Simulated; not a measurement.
# Pt3Pr, r2SCAN: a self-consistent calculation at fixed positions

Program: an electronic-structure code (development build), plane waves with its own PAW datasets. The cell is a crystal's, with a point defect. It was generated, and needn't be a real material.

## Input

Lengths are in Å, energies in eV and positions fractional. Keys for the starting density, mixing and convergence are left out.

```yaml
crystal:
  lattice:
    - [4.25558, -0.016633, -0.024304]
    - [-0.016633, 4.310502, -0.013468]
    - [-0.024304, -0.013468, 4.214623]
  atoms:
    - { symbol: Pt, position: [0.01456, 0.988962, 0.002234] }
    - { symbol: Pr, position: [0.040635, 0.499656, 0.539739] }
    - { symbol: Pt, position: [0.51035, 0.978724, 0.543405] }
    - { symbol: Pt, position: [0.480139, 0.493115, 0.042148] }
kpoints:
  mp_grid: { grid: [4, 4, 4], shift: [0.0, 0.5, 0.5] }
magnetization:
  spin_polarized: false
scf:
  occupations: { method: fermi_dirac, width: 0.0269 }
  lower_state_search: standard
hamiltonian:
  pseudopotentials: { kind: paw }
  xc: r2scan
basis:
  ecutwfc: 500
```

## Result

- Free energy: -44561.1485 eV per cell, -11140.2871 eV per atom (its zero depends on the PAW datasets)
- Energy extrapolated to zero smearing: -44561.1252 eV per cell
- Valence electrons: 67
- k-points at the start of the run: 32
- Spin: not polarised

Electrons near each atom are the smooth valence density's integral over a sphere (radii in Å: Pt 1.40, Pr 1.40). The spheres may overlap, only waves up to 11 Å⁻¹ are summed, and the values aren't ionic charges.

| Atom | Electrons |
|---|---|
| Pt 1 | 16.93 |
| Pr 2 | 10.52 |
| Pt 3 | 16.92 |
| Pt 4 | 16.94 |

Long-wave Fourier components of the smooth valence density, as its integral over the cell times exp(-iG·r), in electrons:

| h k l | d, Å | Re | Im |
|---|---|---|---|
| 0 1 0 | 4.310 | 5.56 | 2.22 |
| 1 0 0 | 4.255 | -5.89 | -4.21 |
| 0 0 1 | 4.214 | 5.97 | 1.93 |
| 1 -1 0 | 3.040 | 5.62 | 2.79 |
| 0 1 -1 | 3.023 | -4.18 | -5.38 |
| 1 1 0 | 3.016 | 5.44 | 2.29 |
| 1 0 -1 | 3.012 | 5.93 | -2.73 |
| 0 1 1 | 3.004 | -5.19 | 3.14 |
| 1 0 1 | 2.977 | 5.49 | -0.52 |
| 1 -1 -1 | 2.470 | 29.6 | 2.31 |
| 1 1 -1 | 2.468 | 28.9 | 6.53 |
| 1 -1 1 | 2.461 | 28.4 | -8.96 |
| 1 1 1 | 2.438 | 29.0 | -4.71 |
| 0 2 0 | 2.155 | 24.2 | 3.55 |

This state isn't known to be the ground state.
